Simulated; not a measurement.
# Nd2Rh4, a composed functional: a self-consistent calculation at fixed positions

Program: an electronic-structure code (development build), plane waves with its own PAW datasets. The cell is a known structure type with other elements put in, then strained and with its atoms displaced. It was generated, and needn't be a real material.

## Input

Lengths are in Å, energies in eV and positions fractional. Keys for the starting density, mixing and convergence are left out.

```yaml
crystal:
  lattice:
    - [-0.020205, 3.804922, 3.816142]
    - [3.802305, 0.004149, 3.791787]
    - [3.823213, 3.801476, -0.01676]
  atoms:
    - { symbol: Nd, position: [0.988998, 0.00157, 0.012797] }
    - { symbol: Nd, position: [0.230916, 0.225326, 0.258979] }
    - { symbol: Rh, position: [0.651514, 0.611871, 0.659955] }
    - { symbol: Rh, position: [0.144797, 0.606901, 0.590079] }
    - { symbol: Rh, position: [0.689355, 0.601416, 0.107795] }
    - { symbol: Rh, position: [0.610342, 0.122123, 0.636108] }
kpoints:
  mp_grid: { grid: [4, 4, 4], shift: [0.5, 0.0, 0.0] }
magnetization:
  spin_polarized: false
scf:
  occupations: { method: gaussian, width: 0.2064 }
  lower_state_search: standard
hamiltonian:
  pseudopotentials: { kind: paw }
  xc: { exchange: r2scan, correlation: pbesol }
basis:
  ecutwfc: 500
```

## Result

- Free energy: -40402.2940 eV per cell, -6733.7157 eV per atom (its zero depends on the PAW datasets)
- Energy extrapolated to zero smearing: -40402.0441 eV per cell
- Valence electrons: 96
- k-points at the start of the run: 32
- Spin: not polarised

Electrons near each atom are the smooth valence density's integral over a sphere (radii in Å: Nd 1.40, Rh 1.40). The spheres may overlap, only waves up to 11 Å⁻¹ are summed, and the values aren't ionic charges.

| Atom | Electrons |
|---|---|
| Nd 1 | 11.66 |
| Nd 2 | 11.65 |
| Rh 3 | 16.44 |
| Rh 4 | 16.42 |
| Rh 5 | 16.43 |
| Rh 6 | 16.39 |

Long-wave Fourier components of the smooth valence density, as the integral over the cell of the density times exp(-iG·r), in electrons:

| h k l | d, Å | Re | Im |
|---|---|---|---|
| 1 0 0 | 4.420 | -4.46 | 13.0 |
| 0 0 1 | 4.415 | -8.21 | 10.3 |
| 1 1 1 | 4.389 | -8.15 | -14.2 |
| 0 1 0 | 4.383 | -11.3 | 6.47 |
| 0 1 1 | 3.823 | -0.13 | -1.22 |
| 1 1 0 | 3.812 | -5.23 | -1.43 |
| 1 0 1 | 3.801 | -1.97 | -0.33 |
| 1 0 -1 | 2.714 | 12.8 | 12.1 |
| 1 1 2 | 2.696 | 11.4 | 9.40 |
| 1 -1 0 | 2.695 | 9.66 | -5.70 |
| 2 1 1 | 2.694 | 10.3 | 1.92 |
| 0 1 -1 | 2.689 | 10.5 | 2.16 |
| 1 2 1 | 2.685 | 10.4 | 6.50 |
| 1 -1 -1 | 2.311 | 19.1 | 9.63 |

This state isn't known to be the ground state. Spin polarisation was switched off, and a magnetic state may lie much lower.
